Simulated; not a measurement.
# Mg8Ca4, r2SCAN: a self-consistent calculation at fixed positions

Program: an electronic-structure code (development build), plane waves with its own PAW datasets. The cell is strained, with displaced atoms. It was generated, and needn't be a real material.

## Input

Lengths are in Å, energies in eV and positions fractional. Keys for the starting density, mixing and convergence are left out.

```yaml
crystal:
  lattice:
    - [3.160653, 5.472408, -0.000779]
    - [-3.157015, 5.470307, -0.000522]
    - [-0.000417, -0.001218, 10.249606]
  atoms:
    - { symbol: Mg, position: [0.0055, 0.012147, 0.014998] }
    - { symbol: Mg, position: [0.019934, 0.959469, 0.48336] }
    - { symbol: Mg, position: [0.85229, 0.84065, 0.247177] }
    - { symbol: Mg, position: [0.149397, 0.710501, 0.756436] }
    - { symbol: Mg, position: [0.368781, 0.805463, 0.25194] }
    - { symbol: Mg, position: [0.170562, 0.153563, 0.745462] }
    - { symbol: Mg, position: [0.828224, 0.370234, 0.228114] }
    - { symbol: Mg, position: [0.675341, 0.174502, 0.756445] }
    - { symbol: Ca, position: [0.311309, 0.355391, 0.061516] }
    - { symbol: Ca, position: [0.680339, 0.652144, 0.555213] }
    - { symbol: Ca, position: [0.321204, 0.328563, 0.449476] }
    - { symbol: Ca, position: [0.66961, 0.636933, 0.966235] }
kpoints:
  mp_grid: { grid: [4, 4, 2], shift: [0.0, 0.0, 0.0] }
magnetization:
  spin_polarized: false
scf:
  occupations: { method: fermi_dirac }
  lower_state_search: "off"
hamiltonian:
  pseudopotentials: { kind: paw }
  xc: r2scan
basis:
  ecutwfc: 500
```

## Result

- Free energy: -22698.5938 eV per cell, -1891.5495 eV per atom (its zero depends on the PAW datasets)
- Energy extrapolated to zero smearing: -22698.4544 eV per cell
- Valence electrons: 120
- k-points at the start of the run: 20
- Spin: not polarised

Electrons near each atom are the smooth valence density's integral over a sphere (radii in Å: Mg 1.40, Ca 1.40). The spheres may overlap, only waves up to 11 Å⁻¹ are summed, and the values aren't ionic charges.

| Atom | Electrons |
|---|---|
| Mg 1 | 8.87 |
| Mg 2 | 8.83 |
| Mg 3 | 8.86 |
| Mg 4 | 8.83 |
| Mg 5 | 8.87 |
| Mg 6 | 8.82 |
| Mg 7 | 8.89 |
| Mg 8 | 8.80 |
| Ca 9 | 8.33 |
| Ca 10 | 8.31 |
| Ca 11 | 8.31 |
| Ca 12 | 8.35 |

Long-wave Fourier components of the smooth valence density, as its integral over the cell times exp(-iG·r), in electrons:

| h k l | d, Å | Re | Im |
|---|---|---|---|
| 0 0 1 | 10.250 | 2.02 | -3.15 |
| 1 0 0 | 5.473 | 12.6 | -0.40 |
| 1 1 0 | 5.471 | 12.5 | -2.80 |
| 0 1 0 | 5.470 | 7.25 | 3.56 |
| 0 0 2 | 5.125 | -9.51 | -3.98 |
| 1 0 -1 | 4.828 | -5.48 | 1.77 |
| 1 0 1 | 4.827 | 6.74 | 2.77 |
| 1 1 -1 | 4.827 | 7.81 | -4.95 |
| 1 1 1 | 4.826 | -2.77 | -0.36 |
| 0 1 -1 | 4.826 | -10.1 | -6.42 |
| 0 1 1 | 4.825 | 5.65 | 0.84 |
| 1 0 -2 | 3.741 | -4.12 | -0.72 |
| 1 1 -2 | 3.741 | -0.36 | -1.85 |
| 1 0 2 | 3.740 | 1.13 | -2.27 |

This state isn't known to be the ground state.
